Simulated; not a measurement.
# La4Ge7Si4Li2, r2SCAN: a self-consistent calculation at fixed positions

Program: an electronic-structure code (development build), plane waves with its own PAW datasets. The cell is a crystal's, with a point defect. It was generated, and needn't be a real material.

## Input

Lengths are in Å, energies in eV and positions fractional. Keys for the starting density, mixing and convergence are left out.

```yaml
crystal:
  lattice:
    - [8.516343, -0.202894, -0.112273]
    - [2.386819, -10.697342, -0.08934]
    - [0.059172, -0.025422, -4.233218]
  atoms:
    - { symbol: La, position: [0.056165, 0.673367, 0.076201] }
    - { symbol: La, position: [0.586945, 0.653831, 0.989448] }
    - { symbol: La, position: [0.406868, 0.337232, 0.947969] }
    - { symbol: La, position: [0.892544, 0.364542, 0.047088] }
    - { symbol: Ge, position: [0.547668, 0.861079, 0.449826] }
    - { symbol: Ge, position: [0.518124, 0.09257, 0.541617] }
    - { symbol: Ge, position: [0.985213, 0.125828, 0.463352] }
    - { symbol: Ge, position: [0.228626, 0.121479, 0.994804] }
    - { symbol: Ge, position: [0.759098, 0.124542, 0.991401] }
    - { symbol: Ge, position: [0.25469, 0.892087, 0.96868] }
    - { symbol: Ge, position: [0.772963, 0.893434, 0.020028] }
    - { symbol: Si, position: [0.176967, 0.433628, 0.540886] }
    - { symbol: Si, position: [0.649169, 0.441593, 0.527981] }
    - { symbol: Si, position: [0.353855, 0.572214, 0.539314] }
    - { symbol: Si, position: [0.847665, 0.599169, 0.530864] }
    - { symbol: Li, position: [0.989172, 0.995494, 0.027685] }
    - { symbol: Li, position: [0.497876, 0.998011, 0.980855] }
kpoints:
  mp_grid: { grid: [2, 2, 4], shift: [0.5, 0.0, 0.5] }
magnetization:
  spin_polarized: false
scf:
  occupations: { method: fermi_dirac, width: 0.0316 }
  lower_state_search: "off"
hamiltonian:
  pseudopotentials: { kind: paw }
  xc: r2scan
basis:
  ecutwfc: 500
```

## Result

- Free energy: -58148.0038 eV per cell, -3420.4708 eV per atom (its zero depends on the PAW datasets)
- Energy extrapolated to zero smearing: -58147.9903 eV per cell
- Valence electrons: 164
- k-points at the start of the run: 8
- Spin: not polarised

Electrons near each atom are the smooth valence density's integral over a sphere (radii in Å: La 1.40, Ge 1.40, Si 1.40, Li 1.40). The spheres may overlap, only waves up to 11 Å⁻¹ are summed, and the values aren't ionic charges.

| Atom | Electrons |
|---|---|
| La 1 | 8.23 |
| La 2 | 8.29 |
| La 3 | 8.30 |
| La 4 | 8.26 |
| Ge 5 | 12.92 |
| Ge 6 | 12.85 |
| Ge 7 | 12.74 |
| Ge 8 | 12.86 |
| Ge 9 | 12.93 |
| Ge 10 | 12.84 |
| Ge 11 | 12.94 |
| Si 12 | 3.32 |
| Si 13 | 3.33 |
| Si 14 | 3.29 |
| Si 15 | 3.27 |
| Li 16 | 3.53 |
| Li 17 | 3.61 |

Long-wave Fourier components of the smooth valence density, as its integral over the cell times exp(-iG·r), in electrons:

| h k l | d, Å | Re | Im |
|---|---|---|---|
| 0 1 0 | 10.637 | 40.5 | -6.59 |
| 1 0 0 | 8.266 | -8.90 | 8.81 |
| 1 1 0 | 7.454 | -8.90 | -7.23 |
| 1 -1 0 | 5.877 | -3.53 | 12.2 |
| 0 2 0 | 5.319 | 8.39 | -11.7 |
| 1 2 0 | 5.061 | -2.53 | -12.6 |
| 0 0 1 | 4.232 | 32.4 | -1.92 |
| 2 1 0 | 4.210 | 6.79 | -6.03 |
| 2 0 0 | 4.133 | -0.40 | -1.65 |
| 1 -2 0 | 4.051 | -2.82 | 12.5 |
| 0 1 1 | 3.947 | 13.3 | 3.03 |
| 0 1 -1 | 3.918 | 3.49 | 4.58 |
| 1 0 1 | 3.804 | 18.4 | -11.8 |
| 1 0 -1 | 3.731 | 7.58 | 5.01 |

This state isn't known to be the ground state.
